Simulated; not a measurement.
# VK3O8C, a composed functional: a self-consistent calculation at fixed positions

Program: an electronic-structure code (development build), plane waves with its own PAW datasets. The cell is strained, with displaced atoms. It was generated, and needn't be a real material.

## Input

Lengths are in Å, energies in eV and positions fractional. Keys for the starting density, mixing and convergence are left out.

```yaml
crystal:
  lattice:
    - [4.46690112, 4.60221623, -0.05383727]
    - [4.45893051, -4.59450025, 0.01860919]
    - [3.03484478, 0.03925737, -4.64527317]
  atoms:
    - { symbol: V, position: [0.4311015, 0.41629367, 0.77835518] }
    - { symbol: K, position: [0.01421978, 0.98981653, 0.70890069] }
    - { symbol: K, position: [0.77560289, 0.34445649, 0.16340016] }
    - { symbol: K, position: [0.3243724, 0.77411901, 0.15873774] }
    - { symbol: O, position: [0.31849989, 0.31548798, 0.12759177] }
    - { symbol: O, position: [0.66071135, 0.6591694, 0.73254833] }
    - { symbol: O, position: [0.67461617, 0.66576648, 0.32287667] }
    - { symbol: O, position: [0.93102444, 0.9260451, 0.30468787] }
    - { symbol: O, position: [0.44430297, 0.16010493, 0.69489686] }
    - { symbol: O, position: [0.15906067, 0.44471216, 0.71655236] }
    - { symbol: O, position: [0.66024588, 0.22175099, 0.74233249] }
    - { symbol: O, position: [0.22929172, 0.64950281, 0.71491491] }
    - { symbol: C, position: [0.76579803, 0.76197813, 0.42328581] }
kpoints:
  mp_grid: { grid: [3, 3, 4], shift: [0.0, 0.0, 0.0] }
magnetization:
  spin_polarized: false
scf:
  occupations: { method: fermi_dirac }
  lower_state_search: "off"
hamiltonian:
  pseudopotentials: { kind: paw }
  xc: { exchange: { b88: 0.71, rpw86: 0.29 }, correlation: lyp }
basis:
  ecutwfc: 420
```

## Result

- Free energy: -12385.5958 eV per cell, -952.7381 eV per atom (its zero depends on the PAW datasets)
- Energy extrapolated to zero smearing: -12385.5957 eV per cell
- Valence electrons: 92
- k-points at the start of the run: 19
- Spin: not polarised

Electrons near each atom are the smooth valence density's integral over a sphere (radii in Å: V 1.40, K 1.40, O 0.95, C 1.06). The spheres may overlap, only waves up to 11 Å⁻¹ are summed, and the values aren't ionic charges.

| Atom | Electrons |
|---|---|
| V 1 | 14.20 |
| K 2 | 7.85 |
| K 3 | 7.89 |
| K 4 | 7.87 |
| O 5 | 5.70 |
| O 6 | 5.82 |
| O 7 | 6.05 |
| O 8 | 6.01 |
| O 9 | 5.61 |
| O 10 | 5.83 |
| O 11 | 5.57 |
| O 12 | 5.81 |
| C 13 | 5.95 |

Long-wave Fourier components of the smooth valence density, as its integral over the cell times exp(-iG·r), in electrons:

| h k l | d, Å | Re | Im |
|---|---|---|---|
| 0 1 0 | 5.811 | -12.6 | -1.37 |
| 1 0 0 | 5.770 | -11.8 | -1.82 |
| 1 0 1 | 4.766 | 6.43 | -16.2 |
| 0 1 1 | 4.710 | 6.38 | -16.2 |
| 0 0 1 | 4.633 | -0.55 | 16.1 |
| 1 -1 0 | 4.598 | 16.9 | -2.85 |
| 1 1 1 | 4.270 | -13.9 | 1.76 |
| 1 1 0 | 3.727 | 12.6 | 11.8 |
| 1 -1 1 | 3.289 | -6.34 | 3.86 |
| 1 -1 -1 | 3.238 | -6.35 | -3.49 |
| 2 0 1 | 3.139 | 8.55 | 21.0 |
| 0 2 1 | 3.119 | 6.99 | 20.9 |
| 0 1 -1 | 3.052 | -14.3 | 0.13 |
| 1 0 -1 | 3.026 | -13.7 | 1.99 |

This state isn't known to be the ground state.
